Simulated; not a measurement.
# Ce2Cr2Sn6, r2SCAN: a self-consistent calculation at fixed positions

Program: an electronic-structure code (development build), plane waves with its own PAW datasets. The cell is a known structure type with other elements put in, then strained and with its atoms displaced. It was generated, and needn't be a real material.

## Input

Lengths are in Å, energies in eV and positions fractional. Keys for the starting density, mixing and convergence are left out.

```yaml
crystal:
  lattice:
    - [6.549821, 0.230503, -0.045809]
    - [-3.075289, 5.430378, -0.153826]
    - [-0.042622, -0.189875, 5.884561]
  atoms:
    - { symbol: Ce, position: [0.333233, 0.61449, 0.732211] }
    - { symbol: Ce, position: [0.630874, 0.362642, 0.268384] }
    - { symbol: Cr, position: [0.984082, 0.971055, 0.978482] }
    - { symbol: Cr, position: [0.998197, 0.027293, 0.515625] }
    - { symbol: Sn, position: [0.204446, 0.388554, 0.222769] }
    - { symbol: Sn, position: [0.773534, 0.182328, 0.70468] }
    - { symbol: Sn, position: [0.613025, 0.82176, 0.331991] }
    - { symbol: Sn, position: [0.765023, 0.588367, 0.695066] }
    - { symbol: Sn, position: [0.198023, 0.776153, 0.251636] }
    - { symbol: Sn, position: [0.340705, 0.166816, 0.803864] }
kpoints:
  mp_grid: { grid: [3, 3, 3], shift: [0.5, 0.5, 0.5] }
magnetization:
  spin_polarized: false
scf:
  occupations: { method: methfessel_paxton, width: 0.1149 }
  lower_state_search: standard
hamiltonian:
  pseudopotentials: { kind: paw }
  xc: r2scan
basis:
  ecutwfc: 500
```

## Result

- Free energy: -56171.4882 eV per cell, -5617.1488 eV per atom (its zero depends on the PAW datasets)
- Energy extrapolated to zero smearing: -56171.4891 eV per cell
- Valence electrons: 136
- k-points at the start of the run: 14
- Spin: not polarised

Electrons near each atom are the smooth valence density's integral over a sphere (radii in Å: Ce 1.40, Cr 1.40, Sn 1.40). The spheres may overlap, only waves up to 11 Å⁻¹ are summed, and the values aren't ionic charges.

| Atom | Electrons |
|---|---|
| Ce 1 | 9.48 |
| Ce 2 | 9.52 |
| Cr 3 | 13.43 |
| Cr 4 | 13.66 |
| Sn 5 | 12.71 |
| Sn 6 | 12.66 |
| Sn 7 | 12.68 |
| Sn 8 | 12.71 |
| Sn 9 | 12.61 |
| Sn 10 | 12.66 |

Long-wave Fourier components of the smooth valence density, as its integral over the cell times exp(-iG·r), in electrons:

| h k l | d, Å | Re | Im |
|---|---|---|---|
| 0 0 1 | 5.875 | -9.54 | 2.81 |
| 1 0 0 | 5.809 | 8.81 | -1.17 |
| 0 1 0 | 5.527 | 10.7 | -0.87 |
| 1 -1 0 | 5.461 | 19.9 | 3.08 |
| 1 0 -1 | 4.222 | 16.6 | -14.8 |
| 0 1 -1 | 4.159 | -13.1 | -8.63 |
| 1 -1 1 | 4.045 | 13.4 | -2.36 |
| 1 0 1 | 4.045 | -11.3 | -11.2 |
| 1 -1 -1 | 3.956 | -9.03 | -12.6 |
| 0 1 1 | 3.904 | 14.8 | 0.89 |
| 1 1 0 | 3.311 | 17.4 | 1.65 |
| 2 -1 0 | 3.268 | 17.4 | 0.80 |
| 1 -2 0 | 3.117 | 15.6 | 4.74 |
| 1 1 -1 | 2.965 | -7.27 | 5.70 |

This state isn't known to be the ground state.
